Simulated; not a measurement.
# V2Y2O8, r2SCAN: a self-consistent calculation at fixed positions

Program: an electronic-structure code (development build), plane waves with its own PAW datasets. The cell matches entry 1527821 of the Crystallography Open Database, at 0.967 times its volume per atom.

## Input

Lengths are in Å, energies in eV and positions fractional. Keys for the starting density, mixing and convergence are left out.

```yaml
crystal:
  lattice:
    - [-3.51053415, 3.51053415, 3.10014776]
    - [3.51053415, -3.51053415, 3.10014776]
    - [3.51053415, 3.51053415, -3.10014776]
  atoms:
    - { symbol: V, position: [0.5, 0.5, 0.0] }
    - { symbol: V, position: [0.25, 0.75, 0.5] }
    - { symbol: "Y", position: [0.0, 0.0, 0.0] }
    - { symbol: "Y", position: [0.75, 0.25, 0.5] }
    - { symbol: O, position: [0.54, 0.35, 0.19] }
    - { symbol: O, position: [0.1, 0.41, 0.31] }
    - { symbol: O, position: [0.16, 0.35, 0.81] }
    - { symbol: O, position: [0.1, 0.79, 0.69] }
    - { symbol: O, position: [0.21, 0.9, 0.31] }
    - { symbol: O, position: [0.65, 0.46, 0.81] }
    - { symbol: O, position: [0.59, 0.9, 0.69] }
    - { symbol: O, position: [0.65, 0.84, 0.19] }
kpoints:
  mp_grid: { grid: [4, 4, 4], shift: [0.0, 0.0, 0.0] }
magnetization:
  spin_polarized: false
scf:
  occupations: { method: cold, width: 0.0668 }
hamiltonian:
  pseudopotentials: { kind: paw }
  xc: r2scan
basis:
  ecutwfc: 500
```

## Result

- Free energy: -18119.2744 eV per cell, -1509.9395 eV per atom (its zero depends on the PAW datasets)
- Energy extrapolated to zero smearing: -18119.2744 eV per cell
- Valence electrons: 96
- k-points at the start of the run: 13
- Spin: not polarised

Electrons near each atom are the smooth valence density's integral over a sphere (radii in Å: V 1.40, Y 1.40, O 0.95). The spheres may overlap, only waves up to 11 Å⁻¹ are summed, and the values aren't ionic charges.

| Atom | Electrons |
|---|---|
| V 1 | 16.20 |
| V 2 | 16.20 |
| Y 3 | 8.86 |
| Y 4 | 8.86 |
| O 5 | 5.87 |
| O 6 | 5.87 |
| O 7 | 5.87 |
| O 8 | 5.87 |
| O 9 | 5.87 |
| O 10 | 5.87 |
| O 11 | 5.87 |
| O 12 | 5.87 |

Long-wave Fourier components of the smooth valence density, as its integral over the cell times exp(-iG·r), in electrons:

| h k l | d, Å | Re | Im |
|---|---|---|---|
| 0 1 0 | 4.647 | -5.94 | 5.94 |
| 0 1 -1 | 4.647 | -5.94 | -5.94 |
| 1 0 0 | 4.647 | -5.94 | -5.94 |
| 1 0 -1 | 4.647 | -5.94 | 5.94 |
| 1 -1 1 | 3.510 | 35.4 | 0.00 |
| 1 -1 -1 | 3.510 | 35.4 | 0.00 |
| 0 1 1 | 2.801 | -8.78 | -8.78 |
| 0 1 -2 | 2.801 | -8.78 | 8.78 |
| 1 0 1 | 2.801 | -8.78 | 8.78 |
| 1 0 -2 | 2.801 | -8.78 | -8.78 |
| 1 -2 0 | 2.801 | -8.78 | 8.78 |
| 1 -2 1 | 2.801 | -8.78 | -8.78 |
| 2 -1 0 | 2.801 | -8.78 | 8.78 |
| 2 -1 -1 | 2.801 | -8.78 | -8.78 |

This state isn't known to be the ground state.
